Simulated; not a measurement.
# Cr2In2, RPBE: a self-consistent calculation at fixed positions

Program: an electronic-structure code (development build), plane waves with its own PAW datasets. The cell is a known structure type with other elements put in, then strained and with its atoms displaced. It was generated, and needn't be a real material.

## Input

Lengths are in Å, energies in eV and positions fractional. Keys for the starting density, mixing and convergence are left out.

```yaml
crystal:
  lattice:
    - [3.842794, 0.078275, -0.042066]
    - [-1.853609, 3.317942, 0.014682]
    - [-0.06563, -0.011442, 5.997023]
  atoms:
    - { symbol: Cr, position: [0.03833, 0.993728, 0.975467] }
    - { symbol: Cr, position: [0.025963, 0.996796, 0.510954] }
    - { symbol: In, position: [0.338289, 0.673206, 0.24068] }
    - { symbol: In, position: [0.635637, 0.298536, 0.794637] }
kpoints:
  mp_grid: { grid: [5, 5, 3], shift: [0.0, 0.0, 0.5] }
magnetization:
  spin_polarized: false
scf:
  occupations: { method: fermi_dirac, width: 0.0106 }
  lower_state_search: "off"
hamiltonian:
  pseudopotentials: { kind: paw }
  xc: rpbe
basis:
  ecutwfc: 420
```

## Result

- Free energy: -17971.6089 eV per cell, -4492.9022 eV per atom (its zero depends on the PAW datasets)
- Energy extrapolated to zero smearing: -17971.6077 eV per cell
- Valence electrons: 54
- k-points at the start of the run: 38
- Spin: not polarised

Electrons near each atom are the smooth valence density's integral over a sphere (radii in Å: Cr 1.40, In 1.40). The spheres may overlap, only waves up to 11 Å⁻¹ are summed, and the values aren't ionic charges.

| Atom | Electrons |
|---|---|
| Cr 1 | 13.51 |
| Cr 2 | 13.08 |
| In 3 | 11.65 |
| In 4 | 11.85 |

Long-wave Fourier components of the smooth valence density, as its integral over the cell times exp(-iG·r), in electrons:

| h k l | d, Å | Re | Im |
|---|---|---|---|
| 0 0 1 | 5.996 | 3.63 | 2.38 |
| 1 0 0 | 3.392 | 9.90 | -4.92 |
| 0 1 0 | 3.355 | 13.8 | 0.02 |
| 1 -1 0 | 3.276 | 10.9 | -4.54 |
| 0 0 2 | 2.998 | 4.05 | 4.73 |
| 1 0 -1 | 2.979 | 9.50 | -0.76 |
| 0 1 -1 | 2.932 | -14.1 | -4.77 |
| 1 0 1 | 2.927 | -12.9 | 1.71 |
| 0 1 1 | 2.924 | 12.3 | 1.96 |
| 1 -1 -1 | 2.896 | -14.3 | -4.28 |
| 1 -1 1 | 2.854 | 11.1 | -0.14 |
| 1 0 -2 | 2.270 | 22.6 | -1.30 |
| 0 1 -2 | 2.239 | 14.9 | -0.64 |
| 0 1 2 | 2.232 | 21.4 | 0.66 |

This state isn't known to be the ground state.
